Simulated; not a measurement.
# Zr2Rh, PBE: a self-consistent calculation at fixed positions

Program: an electronic-structure code (development build), plane waves with its own PAW datasets. The cell is a known structure type with other elements put in, then strained and with its atoms displaced. It was generated, and needn't be a real material.

## Input

Lengths are in Å, energies in eV and positions fractional. Keys for the starting density, mixing and convergence are left out.

```yaml
crystal:
  lattice:
    - [-0.055449, 3.419449, 0.024432]
    - [3.138671, -0.055449, -0.086566]
    - [1.684096, 1.641785, -5.676299]
  atoms:
    - { symbol: Zr, position: [0.281292, 0.334946, 0.321234] }
    - { symbol: Zr, position: [0.604112, 0.619789, 0.672481] }
    - { symbol: Rh, position: [0.105721, 0.021561, 0.946697] }
kpoints:
  mp_grid: { grid: [6, 6, 3], shift: [0.0, 0.0, 0.0] }
magnetization:
  spin_polarized: false
scf:
  occupations: { method: gaussian, width: 0.0164 }
  lower_state_search: "off"
hamiltonian:
  pseudopotentials: { kind: paw }
  xc: pbe
basis:
  ecutwfc: 420
```

## Result

- Free energy: -14771.3160 eV per cell, -4923.7720 eV per atom (its zero depends on the PAW datasets)
- Energy extrapolated to zero smearing: -14771.3155 eV per cell
- Valence electrons: 41
- k-points at the start of the run: 56
- Spin: not polarised

Electrons near each atom are the smooth valence density's integral over a sphere (radii in Å: Zr 1.40, Rh 1.40). The spheres may overlap, only waves up to 11 Å⁻¹ are summed, and the values aren't ionic charges.

| Atom | Electrons |
|---|---|
| Zr 1 | 10.05 |
| Zr 2 | 10.31 |
| Rh 3 | 16.34 |

Long-wave Fourier components of the smooth valence density, as its integral over the cell times exp(-iG·r), in electrons:

| h k l | d, Å | Re | Im |
|---|---|---|---|
| 0 0 1 | 5.639 | 5.31 | 4.72 |
| 1 0 0 | 3.283 | 2.58 | -9.55 |
| 1 0 1 | 3.259 | 4.60 | -6.27 |
| 0 1 1 | 3.062 | 5.78 | 1.31 |
| 0 1 0 | 2.980 | 3.35 | -2.49 |
| 0 0 2 | 2.819 | 1.48 | 6.11 |
| 1 0 -1 | 2.545 | 13.8 | -4.51 |
| 1 0 2 | 2.513 | 17.6 | 3.68 |
| 0 1 2 | 2.472 | 16.6 | 6.15 |
| 1 -1 0 | 2.349 | 15.3 | -2.41 |
| 0 1 -1 | 2.348 | 15.5 | -2.78 |
| 1 1 1 | 2.272 | 13.9 | 0.32 |
| 1 -1 -1 | 2.207 | 0.90 | -6.67 |
| 1 -1 1 | 2.132 | 4.87 | -1.92 |

This state isn't known to be the ground state.
